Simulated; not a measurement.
# La3Al, PBE: a self-consistent calculation at fixed positions

Program: an electronic-structure code (development build), plane waves with its own PAW datasets. The cell is a known structure type with other elements put in, then strained and with its atoms displaced. It was generated, and needn't be a real material.

## Input

Lengths are in Å, energies in eV and positions fractional. Keys for the starting density, mixing and convergence are left out.

```yaml
crystal:
  lattice:
    - [5.050481, -0.00034, 0.023197]
    - [-0.00034, 5.086028, -0.00495]
    - [0.023197, -0.00495, 5.022884]
  atoms:
    - { symbol: La, position: [0.991398, 0.491559, 0.513906] }
    - { symbol: La, position: [0.519116, 0.995954, 0.495576] }
    - { symbol: La, position: [0.495503, 0.516067, 0.0075] }
    - { symbol: Al, position: [0.99423, 0.993175, 0.006604] }
kpoints:
  mp_grid: { grid: [4, 4, 4], shift: [0.5, 0.0, 0.0] }
magnetization:
  spin_polarized: false
scf:
  occupations: { method: fermi_dirac }
  lower_state_search: "off"
hamiltonian:
  pseudopotentials: { kind: paw }
  xc: pbe
basis:
  ecutwfc: 420
```

## Result

- Free energy: -19288.5431 eV per cell, -4822.1358 eV per atom (its zero depends on the PAW datasets)
- Energy extrapolated to zero smearing: -19288.4545 eV per cell
- Valence electrons: 36
- k-points at the start of the run: 32
- Spin: not polarised

Electrons near each atom are the smooth valence density's integral over a sphere (radii in Å: La 1.40, Al 1.40). The spheres may overlap, only waves up to 11 Å⁻¹ are summed, and the values aren't ionic charges.

| Atom | Electrons |
|---|---|
| La 1 | 8.29 |
| La 2 | 8.29 |
| La 3 | 8.29 |
| Al 4 | 1.83 |

Long-wave Fourier components of the smooth valence density, as its integral over the cell times exp(-iG·r), in electrons:

| h k l | d, Å | Re | Im |
|---|---|---|---|
| 0 1 0 | 5.086 | -5.60 | 0.63 |
| 1 0 0 | 5.050 | -5.58 | 1.16 |
| 0 0 1 | 5.023 | -5.58 | 0.02 |
| 1 -1 0 | 3.584 | -4.19 | 1.40 |
| 1 1 0 | 3.583 | -4.17 | -0.36 |
| 1 0 1 | 3.578 | -4.22 | -0.21 |
| 0 1 -1 | 3.577 | -4.25 | 1.09 |
| 0 1 1 | 3.570 | -4.13 | 0.31 |
| 1 0 -1 | 3.545 | -4.16 | -1.77 |
| 1 -1 1 | 2.928 | 11.7 | -0.47 |
| 1 1 1 | 2.924 | 11.7 | -0.60 |
| 1 1 -1 | 2.910 | 11.5 | 0.23 |
| 1 -1 -1 | 2.906 | 11.4 | 0.36 |
| 0 2 0 | 2.543 | 8.63 | -0.12 |

This state isn't known to be the ground state.
